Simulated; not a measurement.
# Cl6Ti2Fe2, a composed functional: a self-consistent calculation at fixed positions

Program: an electronic-structure code (development build), plane waves with its own PAW datasets. The cell is a known structure type with other elements put in, at an estimated volume. It was generated, and needn't be a real material.

## Input

Lengths are in Å, energies in eV and positions fractional. Keys for the starting density, mixing and convergence are left out.

```yaml
crystal:
  lattice:
    - [3.02812126, -2.14561392, -5.44965889]
    - [0.0, 3.71121568, -5.44965889]
    - [4.14993497, 2.14561392, 5.44965889]
  atoms:
    - { symbol: Cl, position: [0.555, 0.96, 0.75] }
    - { symbol: Cl, position: [0.235, 0.555, 0.75] }
    - { symbol: Cl, position: [0.96, 0.235, 0.75] }
    - { symbol: Cl, position: [0.445, 0.04, 0.25] }
    - { symbol: Cl, position: [0.765, 0.445, 0.25] }
    - { symbol: Cl, position: [0.04, 0.765, 0.25] }
    - { symbol: Ti, position: [0.142, 0.142, 0.426] }
    - { symbol: Ti, position: [0.858, 0.858, 0.574] }
    - { symbol: Fe, position: [0.358, 0.358, 0.074] }
    - { symbol: Fe, position: [0.642, 0.642, 0.926] }
kpoints:
  mp_grid: { grid: [4, 4, 3], shift: [0.5, 0.5, 0.5] }
magnetization:
  spin_polarized: false
scf:
  occupations: { method: fermi_dirac }
  lower_state_search: "off"
hamiltonian:
  pseudopotentials: { kind: paw }
  xc:
    exchange: { pbe: { weight: 1.0, kappa: 1.057, mu: 0.1075 } }
    correlation: lda
basis:
  ecutwfc: 420
```

## Result

- Free energy: -20349.0644 eV per cell, -2034.9064 eV per atom (its zero depends on the PAW datasets)
- Energy extrapolated to zero smearing: -20348.6180 eV per cell
- Valence electrons: 98
- k-points at the start of the run: 24
- Spin: not polarised

Electrons near each atom are the smooth valence density's integral over a sphere (radii in Å: Cl 1.28, Ti 1.40, Fe 1.40). The spheres may overlap, only waves up to 11 Å⁻¹ are summed, and the values aren't ionic charges.

| Atom | Electrons |
|---|---|
| Cl 1 | 6.23 |
| Cl 2 | 6.23 |
| Cl 3 | 6.23 |
| Cl 4 | 6.23 |
| Cl 5 | 6.23 |
| Cl 6 | 6.23 |
| Ti 7 | 10.65 |
| Ti 8 | 10.65 |
| Fe 9 | 15.03 |
| Fe 10 | 15.03 |

Long-wave Fourier components of the smooth valence density, as its integral over the cell times exp(-iG·r), in electrons:

| h k l | d, Å | Re | Im |
|---|---|---|---|
| 0 0 1 | 6.085 | 7.62 | 0.00 |
| 0 1 0 | 5.450 | -4.03 | 0.00 |
| 1 1 -1 | 5.450 | -4.03 | 0.00 |
| 1 0 0 | 5.450 | -4.03 | 0.00 |
| 0 1 -1 | 4.841 | -14.2 | 0.00 |
| 1 1 0 | 4.841 | -14.2 | 0.00 |
| 1 0 -1 | 4.841 | -14.2 | 0.00 |
| 0 1 1 | 3.565 | -34.1 | 0.00 |
| 1 0 1 | 3.565 | -34.1 | 0.00 |
| 1 1 -2 | 3.565 | -34.1 | 0.00 |
| 1 2 -1 | 3.297 | 28.5 | 0.00 |
| 1 -1 0 | 3.297 | 28.5 | 0.00 |
| 2 1 -1 | 3.297 | 28.5 | 0.00 |
| 0 1 -2 | 3.076 | 1.16 | 0.00 |

This state isn't known to be the ground state.
